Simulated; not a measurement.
# Er8Ba4, r2SCAN +U: a self-consistent calculation at fixed positions

Program: an electronic-structure code (development build), plane waves with its own PAW datasets. The cell is a known structure type with other elements put in, at an estimated volume. It was generated, and needn't be a real material.

## Input

Lengths are in Å, energies in eV and positions fractional. Keys for the starting density, mixing and convergence are left out.

```yaml
crystal:
  lattice:
    - [7.68981838, 0.0, 0.0]
    - [0.0, 5.13443564, 0.0]
    - [0.0, 0.0, 9.42855486]
  atoms:
    - { symbol: Er, position: [0.868, 0.25, 0.073] }
    - { symbol: Er, position: [0.632, 0.75, 0.573] }
    - { symbol: Er, position: [0.368, 0.25, 0.427] }
    - { symbol: Er, position: [0.132, 0.75, 0.927] }
    - { symbol: Ba, position: [0.274, 0.25, 0.104] }
    - { symbol: Ba, position: [0.226, 0.75, 0.604] }
    - { symbol: Ba, position: [0.774, 0.25, 0.396] }
    - { symbol: Ba, position: [0.726, 0.75, 0.896] }
    - { symbol: Er, position: [0.968, 0.25, 0.773] }
    - { symbol: Er, position: [0.532, 0.75, 0.273] }
    - { symbol: Er, position: [0.468, 0.25, 0.727] }
    - { symbol: Er, position: [0.032, 0.75, 0.227] }
kpoints:
  mp_grid: { grid: [3, 4, 2], shift: [0.0, 0.0, 0.0] }
magnetization:
  spin_polarized: false
scf:
  occupations: { method: fermi_dirac, width: 0.129 }
hamiltonian:
  pseudopotentials: { kind: paw }
  xc: r2scan
  hubbard:
    projectors: all-electron-ortho-atomic
    sites: [{ species: Er, l: f, u_eff: 5.32 }]
basis:
  ecutwfc: 500
```

## Result

- Free energy: -120615.8555 eV per cell, -10051.3213 eV per atom (its zero depends on the PAW datasets)
- Energy extrapolated to zero smearing: -120615.5377 eV per cell
- Valence electrons: 216
- k-points at the start of the run: 12
- Spin: not polarised

Electrons near each atom are the smooth valence density's integral over a sphere (radii in Å: Er 1.40, Ba 1.40). The spheres may overlap, only waves up to 11 Å⁻¹ are summed, and the values aren't ionic charges.

| Atom | Electrons |
|---|---|
| Er 1 | 20.30 |
| Er 2 | 20.30 |
| Er 3 | 20.30 |
| Er 4 | 20.30 |
| Ba 5 | 7.57 |
| Ba 6 | 7.57 |
| Ba 7 | 7.57 |
| Ba 8 | 7.57 |
| Er 9 | 20.17 |
| Er 10 | 20.17 |
| Er 11 | 20.17 |
| Er 12 | 20.17 |

Eigenvalues of the Hubbard occupation matrices (for one spin):

- Er 1 4f: 0.00 0.98 0.98 0.99 0.99 1.00 1.00
- Er 2 4f: 0.00 0.98 0.98 0.99 0.99 1.00 1.00
- Er 3 4f: 0.00 0.98 0.98 0.99 0.99 1.00 1.00
- Er 4 4f: 0.00 0.98 0.98 0.99 0.99 1.00 1.00
- Er 9 4f: 0.00 0.99 0.99 0.99 0.99 1.00 1.00
- Er 10 4f: 0.00 0.99 0.99 0.99 0.99 1.00 1.00
- Er 11 4f: 0.00 0.99 0.99 0.99 0.99 1.00 1.00
- Er 12 4f: 0.00 0.99 0.99 0.99 0.99 1.00 1.00

Long-wave Fourier components of the smooth valence density, as its integral over the cell times exp(-iG·r), in electrons:

| h k l | d, Å | Re | Im |
|---|---|---|---|
| 1 0 1 | 5.959 | 54.6 | 0.00 |
| 1 0 -1 | 5.959 | 54.6 | 0.00 |
| 0 0 2 | 4.714 | -18.8 | 0.00 |
| 0 1 1 | 4.509 | 24.6 | 0.00 |
| 0 1 -1 | 4.509 | -24.6 | 0.00 |
| 1 0 2 | 4.019 | 16.1 | 0.00 |
| 1 0 -2 | 4.019 | -16.1 | 0.00 |
| 1 1 1 | 3.890 | 30.7 | 0.00 |
| 1 1 -1 | 3.890 | 30.7 | 0.00 |
| 1 -1 1 | 3.890 | -30.7 | 0.00 |
| 1 -1 -1 | 3.890 | -30.7 | 0.00 |
| 2 0 0 | 3.845 | 37.1 | 0.00 |
| 2 0 1 | 3.560 | 6.70 | 0.00 |
| 2 0 -1 | 3.560 | -6.70 | 0.00 |

This state isn't known to be the ground state.
